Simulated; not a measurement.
# Sc3OsC4Y2N2S4, BLYP: a self-consistent calculation at fixed positions

Program: an electronic-structure code (development build), plane waves with its own PAW datasets. The cell is a stack of two films. It was generated, and needn't be a real material.

## Input

Lengths are in Å, energies in eV and positions fractional. Keys for the starting density, mixing and convergence are left out.

```yaml
crystal:
  lattice:
    - [6.959109, 0.099848, 0.071196]
    - [0.365641, -3.418823, -0.012957]
    - [0.113753, 0.054907, 11.092499]
  atoms:
    - { symbol: Sc, position: [0.045846, 0.084596, 0.056733] }
    - { symbol: Sc, position: [0.835821, 0.227911, 0.307609] }
    - { symbol: Sc, position: [0.502406, 0.849453, 0.17046] }
    - { symbol: Os, position: [0.150023, 0.51751, 0.248749] }
    - { symbol: C, position: [0.316367, 0.459614, 0.08329] }
    - { symbol: C, position: [0.456387, 0.420337, 0.315281] }
    - { symbol: C, position: [0.80423, 0.713277, 0.033486] }
    - { symbol: C, position: [0.85545, 0.688872, 0.174919] }
    - { symbol: "Y", position: [0.24492, 0.153286, 0.468434] }
    - { symbol: "Y", position: [0.401767, 0.629037, 0.762541] }
    - { symbol: "N", position: [0.736635, 0.703694, 0.469949] }
    - { symbol: "N", position: [0.882092, 0.133398, 0.766112] }
    - { symbol: S, position: [0.530226, 0.139, 0.629976] }
    - { symbol: S, position: [0.651122, 0.677341, 0.908778] }
    - { symbol: S, position: [0.110522, 0.644592, 0.608039] }
    - { symbol: S, position: [0.2523, 0.177623, 0.914306] }
kpoints:
  mp_grid: { grid: [3, 5, 2], shift: [0.5, 0.5, 0.0] }
magnetization:
  spin_polarized: false
scf:
  occupations: { method: fermi_dirac }
  lower_state_search: "off"
hamiltonian:
  pseudopotentials: { kind: paw }
  xc: blyp
basis:
  ecutwfc: 420
```

## Result

- Free energy: -30953.5554 eV per cell, -1934.5972 eV per atom (its zero depends on the PAW datasets)
- Energy extrapolated to zero smearing: -30953.3083 eV per cell
- Valence electrons: 121
- k-points at the start of the run: 16
- Spin: not polarised

Electrons near each atom are the smooth valence density's integral over a sphere (radii in Å: Sc 1.40, Os 1.40, C 1.06, Y 1.40, N 1.02, S 1.32). The spheres may overlap, only waves up to 11 Å⁻¹ are summed, and the values aren't ionic charges.

| Atom | Electrons |
|---|---|
| Sc 1 | 10.06 |
| Sc 2 | 9.75 |
| Sc 3 | 9.75 |
| Os 4 | 14.98 |
| C 5 | 3.63 |
| C 6 | 3.54 |
| C 7 | 3.92 |
| C 8 | 3.90 |
| Y 9 | 9.16 |
| Y 10 | 9.36 |
| N 11 | 4.27 |
| N 12 | 4.12 |
| S 13 | 5.48 |
| S 14 | 5.47 |
| S 15 | 5.43 |
| S 16 | 5.59 |

Long-wave Fourier components of the smooth valence density, as its integral over the cell times exp(-iG·r), in electrons:

| h k l | d, Å | Re | Im |
|---|---|---|---|
| 0 0 1 | 11.090 | 6.16 | -21.7 |
| 1 0 0 | 6.929 | 3.04 | -14.0 |
| 1 0 1 | 5.934 | 1.34 | -10.6 |
| 1 0 -1 | 5.821 | 3.40 | 13.7 |
| 0 0 2 | 5.545 | -13.7 | -6.24 |
| 1 0 2 | 4.375 | -0.55 | 0.02 |
| 1 0 -2 | 4.285 | 8.69 | 0.71 |
| 0 0 3 | 3.697 | -2.96 | 2.20 |
| 2 0 0 | 3.465 | -3.69 | 1.15 |
| 0 1 0 | 3.424 | -4.97 | -0.48 |
| 2 0 1 | 3.327 | 3.36 | 2.98 |
| 1 0 3 | 3.291 | 11.2 | 6.70 |
| 2 0 -1 | 3.287 | 14.5 | -1.58 |
| 0 1 -1 | 3.280 | 4.85 | 0.47 |

This state isn't known to be the ground state.
